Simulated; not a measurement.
# TlCl, PBE: a self-consistent calculation at fixed positions

Program: an electronic-structure code (development build), plane waves with its own PAW datasets. The cell is a known structure type with other elements put in, at an estimated volume. It was generated, and needn't be a real material.

## Input

Lengths are in Å, energies in eV and positions fractional. Keys for the starting density, mixing and convergence are left out.

```yaml
crystal:
  lattice:
    - [3.824193, 0.0, 0.0]
    - [0.0, 3.824193, 0.0]
    - [0.0, 0.0, 3.824193]
  atoms:
    - { symbol: Tl, position: [0.0, 0.0, 0.0], spin: 0.5 }
    - { symbol: Cl, position: [0.5, 0.5, 0.5], spin: 0.5 }
kpoints:
  mp_grid: { grid: [5, 5, 5], shift: [0.0, 0.0, 0.0] }
magnetization:
  spin_polarized: true
scf:
  occupations: { method: fermi_dirac, width: 0.0553 }
hamiltonian:
  pseudopotentials: { kind: paw }
  xc: pbe
basis:
  ecutwfc: 420
total_charge: -1.0
```

## Result

- Free energy: -12517.2627 eV per cell, -6258.6314 eV per atom (its zero depends on the PAW datasets)
- Energy extrapolated to zero smearing: -12517.2503 eV per cell
- Valence electrons: 21
- k-points at the start of the run: 10
- Spin: collinear, with every site's spin moment under 0.01 μB

Electrons near each atom are the smooth valence density's integral over a sphere (radii in Å: Tl 1.40, Cl 1.28). The spheres may overlap, only waves up to 11 Å⁻¹ are summed, and the values aren't ionic charges.

| Atom | Electrons |
|---|---|
| Tl 1 | 11.36 |
| Cl 2 | 6.29 |

Long-wave Fourier components of the smooth valence density, as its integral over the cell times exp(-iG·r), in electrons:

| h k l | d, Å | Re | Im |
|---|---|---|---|
| 0 0 1 | 3.824 | 3.94 | 0.00 |
| 0 1 0 | 3.824 | 3.94 | 0.00 |
| 1 0 0 | 3.824 | 3.94 | 0.00 |
| 0 1 1 | 2.704 | 9.12 | 0.00 |
| 0 1 -1 | 2.704 | 9.12 | 0.00 |
| 1 0 1 | 2.704 | 9.12 | 0.00 |
| 1 0 -1 | 2.704 | 9.12 | 0.00 |
| 1 1 0 | 2.704 | 9.12 | 0.00 |
| 1 -1 0 | 2.704 | 9.12 | 0.00 |
| 1 1 1 | 2.208 | 2.65 | 0.00 |
| 1 1 -1 | 2.208 | 2.65 | 0.00 |
| 1 -1 1 | 2.208 | 2.65 | 0.00 |
| 1 -1 -1 | 2.208 | 2.65 | 0.00 |
| 0 0 2 | 1.912 | 4.68 | 0.00 |

This state isn't known to be the ground state.
